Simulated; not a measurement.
# Cl4Se4Hg6, r2SCAN: a self-consistent calculation at fixed positions

Program: an electronic-structure code (development build), plane waves with its own PAW datasets. The cell is a known structure type with other elements put in, at an estimated volume. It was generated, and needn't be a real material.

## Input

Lengths are in Å, energies in eV and positions fractional. Keys for the starting density, mixing and convergence are left out.

```yaml
crystal:
  lattice:
    - [-4.559576, 4.559576, 4.559576]
    - [4.559576, -4.559576, 4.559576]
    - [4.559576, 4.559576, -4.559576]
  atoms:
    - { symbol: Cl, position: [0.05, 0.05, 0.05] }
    - { symbol: Cl, position: [0.5, 0.0, 0.45] }
    - { symbol: Cl, position: [0.45, 0.5, 0.0] }
    - { symbol: Cl, position: [0.0, 0.45, 0.5] }
    - { symbol: Se, position: [0.56, 0.56, 0.56] }
    - { symbol: Se, position: [0.5, 0.0, 0.94] }
    - { symbol: Se, position: [0.94, 0.5, 0.0] }
    - { symbol: Se, position: [0.0, 0.94, 0.5] }
    - { symbol: Hg, position: [0.25, 0.562, 0.312] }
    - { symbol: Hg, position: [0.75, 0.938, 0.188] }
    - { symbol: Hg, position: [0.312, 0.25, 0.562] }
    - { symbol: Hg, position: [0.188, 0.75, 0.938] }
    - { symbol: Hg, position: [0.562, 0.312, 0.25] }
    - { symbol: Hg, position: [0.938, 0.188, 0.75] }
kpoints:
  mp_grid: { grid: [3, 3, 3], shift: [0.0, 0.0, 0.0] }
magnetization:
  spin_polarized: false
scf:
  occupations: { method: gaussian, width: 0.0174 }
  lower_state_search: "off"
hamiltonian:
  pseudopotentials: { kind: paw }
  xc: r2scan
basis:
  ecutwfc: 500
```

## Result

- Free energy: -109221.3895 eV per cell, -7801.5278 eV per atom (its zero depends on the PAW datasets)
- Energy extrapolated to zero smearing: -109221.3895 eV per cell
- Valence electrons: 212
- k-points at the start of the run: 4
- Spin: not polarised

Electrons near each atom are the smooth valence density's integral over a sphere (radii in Å: Cl 1.28, Se 1.40, Hg 1.40). The spheres may overlap, only waves up to 11 Å⁻¹ are summed, and the values aren't ionic charges.

| Atom | Electrons |
|---|---|
| Cl 1 | 6.18 |
| Cl 2 | 6.18 |
| Cl 3 | 6.18 |
| Cl 4 | 6.18 |
| Se 5 | 14.98 |
| Se 6 | 14.98 |
| Se 7 | 14.98 |
| Se 8 | 14.98 |
| Hg 9 | 18.51 |
| Hg 10 | 18.51 |
| Hg 11 | 18.51 |
| Hg 12 | 18.51 |
| Hg 13 | 18.51 |
| Hg 14 | 18.51 |

Long-wave Fourier components of the smooth valence density, as its integral over the cell times exp(-iG·r), in electrons:

| h k l | d, Å | Re | Im |
|---|---|---|---|
| 0 0 1 | 6.448 | 0.00 | -12.5 |
| 0 1 0 | 6.448 | 0.00 | -12.5 |
| 0 1 -1 | 6.448 | 0.00 | 12.5 |
| 1 0 0 | 6.448 | 0.00 | -12.5 |
| 1 0 -1 | 6.448 | 0.00 | -12.5 |
| 1 -1 0 | 6.448 | 0.00 | 12.5 |
| 1 1 -1 | 4.560 | -52.0 | 0.00 |
| 1 -1 1 | 4.560 | -52.0 | 0.00 |
| 1 -1 -1 | 4.560 | -52.0 | 0.00 |
| 0 1 1 | 3.723 | 16.1 | 26.8 |
| 0 1 -2 | 3.723 | 16.1 | 26.8 |
| 0 2 -1 | 3.723 | -16.1 | 26.8 |
| 1 0 1 | 3.723 | 16.1 | 26.8 |
| 1 0 -2 | 3.723 | -16.1 | -26.8 |

This state isn't known to be the ground state.
